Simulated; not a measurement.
# La2Ni2O6, RPBE: a self-consistent calculation at fixed positions

Program: an electronic-structure code (development build), plane waves with its own PAW datasets. The cell is a known structure type with other elements put in, at an estimated volume. It was generated, and needn't be a real material.

## Input

Lengths are in Å, energies in eV and positions fractional. Keys for the starting density, mixing and convergence are left out.

```yaml
crystal:
  lattice:
    - [3.698183, 0.0, 3.698183]
    - [0.0, 3.698183, 0.0]
    - [3.698183, 0.0, -3.698183]
  atoms:
    - { symbol: La, position: [0.0, 0.0, 0.0] }
    - { symbol: La, position: [0.5, 0.0, 0.5] }
    - { symbol: Ni, position: [0.0, 0.5, 0.5] }
    - { symbol: Ni, position: [0.5, 0.5, 0.0] }
    - { symbol: O, position: [0.25, 0.5, 0.25] }
    - { symbol: O, position: [0.75, 0.5, 0.75] }
    - { symbol: O, position: [0.25, 0.5, 0.75] }
    - { symbol: O, position: [0.75, 0.5, 0.25] }
    - { symbol: O, position: [0.0, 0.0, 0.5] }
    - { symbol: O, position: [0.5, 0.0, 0.0] }
kpoints:
  mp_grid: { grid: [4, 5, 4], shift: [0.0, 0.5, 0.0] }
magnetization:
  spin_polarized: true
  magnetic_field: -65.23
scf:
  occupations: { method: fermi_dirac }
hamiltonian:
  pseudopotentials: { kind: paw }
  xc: rpbe
basis:
  ecutwfc: 420
```

## Result

- Free energy: -27628.6621 eV per cell, -2762.8662 eV per atom (its zero depends on the PAW datasets)
- Energy extrapolated to zero smearing: -27628.6125 eV per cell
- Valence electrons: 94
- k-points at the start of the run: 18
- Spin: collinear
- Total spin moment of the cell: about -0.1 μB

Electrons near each atom are the smooth valence density's integral over a sphere (radii in Å: La 1.40, Ni 1.38, O 0.95). The spheres may overlap, only waves up to 11 Å⁻¹ are summed, and the values aren't ionic charges. The spin moments are the program's own, from other spheres that don't overlap.

| Atom | Electrons | Spin moment, μB |
|---|---|---|
| La 1 | 8.24 | 0.00 |
| La 2 | 8.24 | 0.00 |
| Ni 3 | 19.47 | -0.03 |
| Ni 4 | 19.47 | -0.03 |
| O 5 | 5.79 | 0.00 |
| O 6 | 5.79 | 0.00 |
| O 7 | 5.79 | 0.00 |
| O 8 | 5.79 | 0.00 |
| O 9 | 5.80 | 0.00 |
| O 10 | 5.80 | 0.00 |

Long-wave Fourier components of the smooth valence density, as its integral over the cell times exp(-iG·r), in electrons:

| h k l | d, Å | Re | Im |
|---|---|---|---|
| 0 1 0 | 3.698 | -28.3 | 0.00 |
| 1 0 1 | 3.698 | -28.3 | 0.00 |
| 1 0 -1 | 3.698 | -28.3 | 0.00 |
| 0 0 2 | 2.615 | 23.1 | 0.00 |
| 1 1 1 | 2.615 | 23.1 | 0.00 |
| 1 1 -1 | 2.615 | 23.1 | 0.00 |
| 1 -1 1 | 2.615 | 23.1 | 0.00 |
| 1 -1 -1 | 2.615 | 23.1 | 0.00 |
| 2 0 0 | 2.615 | 23.1 | 0.00 |
| 0 1 2 | 2.135 | 1.52 | 0.00 |
| 0 1 -2 | 2.135 | 1.52 | 0.00 |
| 2 1 0 | 2.135 | 1.52 | 0.00 |
| 2 -1 0 | 2.135 | 1.52 | 0.00 |
| 0 2 0 | 1.849 | 37.6 | 0.00 |

This state isn't known to be the ground state.
